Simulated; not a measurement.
# KZn4C3, revPBE0: a self-consistent calculation at fixed positions

Program: an electronic-structure code (development build), plane waves with its own PAW datasets. The cell is a known structure type with other elements put in, at an estimated volume. It was generated, and needn't be a real material.

## Input

Lengths are in Å, energies in eV and positions fractional. Keys for the starting density, mixing and convergence are left out.

```yaml
crystal:
  lattice:
    - [3.715909, 0.0, 0.0]
    - [-1.857955, 3.218073, 0.0]
    - [0.0, -2.145379, 10.466594]
  atoms:
    - { symbol: K, position: [0.5, 0.0, 0.5] }
    - { symbol: Zn, position: [0.30324, 0.60648, 0.90972] }
    - { symbol: Zn, position: [0.69676, 0.39352, 0.09028] }
    - { symbol: Zn, position: [0.08656, 0.17312, 0.25968] }
    - { symbol: Zn, position: [0.91344, 0.82688, 0.74032] }
    - { symbol: C, position: [0.23407, 0.46814, 0.70221] }
    - { symbol: C, position: [0.76593, 0.53186, 0.29779] }
    - { symbol: C, position: [0.0, 0.0, 0.0] }
kpoints:
  mp_grid: { grid: [4, 4, 1], shift: [0, 0, 0] }
magnetization:
  spin_polarized: false
scf:
  occupations: { method: fermi_dirac }
hamiltonian:
  pseudopotentials: { kind: paw }
  xc: revpbe0
basis:
  ecutwfc: 420
```

## Result

The hybrid ran on the mesh above. Its free energy and density were then corrected to a 6×6×2 mesh, by adding the change that a revPBE run showed between the two meshes.

- Free energy: -15574.9989 eV per cell, -1946.8749 eV per atom (its zero depends on the PAW datasets)
- Valence electrons: 69
- k-points at the start of the run: 7
- Spin: not polarised

Electrons near each atom are the smooth valence density's integral over a sphere (radii in Å: K 1.40, Zn 1.40, C 1.06). The spheres may overlap, only waves up to 11 Å⁻¹ are summed, and the values aren't ionic charges.

| Atom | Electrons |
|---|---|
| K 1 | 7.92 |
| Zn 2 | 11.31 |
| Zn 3 | 11.31 |
| Zn 4 | 11.38 |
| Zn 5 | 11.38 |
| C 6 | 3.47 |
| C 7 | 3.47 |
| C 8 | 3.46 |

Long-wave Fourier components of the smooth valence density, as its integral over the cell times exp(-iG·r), in electrons:

| h k l | d, Å | Re | Im |
|---|---|---|---|
| 0 0 1 | 10.467 | 11.2 | 0.00 |
| 0 0 2 | 5.233 | -7.11 | 0.00 |
| 0 0 3 | 3.489 | 2.37 | 0.00 |
| 1 -1 0 | 3.201 | 6.77 | 0.00 |
| 0 1 -1 | 3.201 | 6.77 | 0.00 |
| 1 0 0 | 3.201 | 6.77 | 0.00 |
| 1 -1 1 | 3.152 | -2.66 | 0.00 |
| 0 1 0 | 3.152 | -2.68 | 0.00 |
| 1 0 -1 | 3.152 | -2.66 | 0.00 |
| 0 1 -2 | 2.978 | 5.98 | 0.00 |
| 1 0 1 | 2.978 | 5.96 | 0.00 |
| 1 -1 -1 | 2.978 | 5.96 | 0.00 |
| 1 -1 2 | 2.864 | -31.8 | 0.00 |
| 0 1 1 | 2.864 | -31.8 | 0.00 |

This state isn't known to be the ground state.
